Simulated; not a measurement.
# Bi2Au2K2, a composed functional: a self-consistent calculation at fixed positions

Program: an electronic-structure code (development build), plane waves with its own PAW datasets. The cell is a known structure type with other elements put in, then strained and with its atoms displaced. It was generated, and needn't be a real material.

## Input

Lengths are in Å, energies in eV and positions fractional. Keys for the starting density, mixing and convergence are left out.

```yaml
crystal:
  lattice:
    - [2.430383, 4.226371, -0.014882]
    - [-2.421571, 4.221283, -0.021936]
    - [0.013341, -0.040204, 9.204896]
  atoms:
    - { symbol: Bi, position: [0.338511, 0.347456, 0.749095] }
    - { symbol: Bi, position: [0.665607, 0.676524, 0.24359] }
    - { symbol: Au, position: [0.026709, 0.99035, 0.007071] }
    - { symbol: Au, position: [0.999762, 0.997163, 0.500074] }
    - { symbol: K, position: [0.326866, 0.329989, 0.247627] }
    - { symbol: K, position: [0.680549, 0.646577, 0.751757] }
kpoints:
  mp_grid: { grid: [3, 3, 1], shift: [0, 0, 0] }
magnetization:
  spin_polarized: false
scf:
  occupations: { method: fermi_dirac }
hamiltonian:
  pseudopotentials: { kind: paw }
  xc:
    exchange: pbe
    correlation: pbe
    exx: { coeff: 0.438, omega: 0.21 }
basis:
  ecutwfc: 420
```

## Result

The hybrid ran on the mesh above. Its free energy and density were then corrected to a 4×4×2 mesh, by adding the change that a PBE run showed between the two meshes.

- Free energy: -54188.0862 eV per cell, -9031.3477 eV per atom (its zero depends on the PAW datasets)
- Valence electrons: 86
- k-points at the start of the run: 5
- Spin: not polarised

Electrons near each atom are the smooth valence density's integral over a sphere (radii in Å: Bi 1.40, Au 1.40, K 1.40). The spheres may overlap, only waves up to 11 Å⁻¹ are summed, and the values aren't ionic charges.

| Atom | Electrons |
|---|---|
| Bi 1 | 12.80 |
| Bi 2 | 12.79 |
| Au 3 | 17.64 |
| Au 4 | 17.64 |
| K 5 | 8.04 |
| K 6 | 8.04 |

Long-wave Fourier components of the smooth valence density, as its integral over the cell times exp(-iG·r), in electrons:

| h k l | d, Å | Re | Im |
|---|---|---|---|
| 0 0 1 | 9.205 | 0.67 | -0.78 |
| 0 0 2 | 4.602 | -4.74 | -2.45 |
| 1 1 0 | 4.224 | 13.2 | -0.72 |
| 1 0 0 | 4.211 | 12.9 | -2.19 |
| 0 1 0 | 4.204 | 11.9 | 1.48 |
| 1 1 -1 | 3.852 | 6.68 | -3.58 |
| 0 1 -1 | 3.834 | -7.09 | 3.61 |
| 1 0 -1 | 3.832 | -6.43 | -1.42 |
| 1 0 1 | 3.827 | 5.50 | -2.59 |
| 1 1 1 | 3.826 | -7.37 | -0.71 |
| 0 1 1 | 3.814 | 6.51 | -1.65 |
| 1 1 -2 | 3.126 | 37.5 | -0.86 |
| 0 1 -2 | 3.114 | 37.8 | 1.47 |
| 1 0 -2 | 3.110 | 36.9 | -1.51 |

This state isn't known to be the ground state.
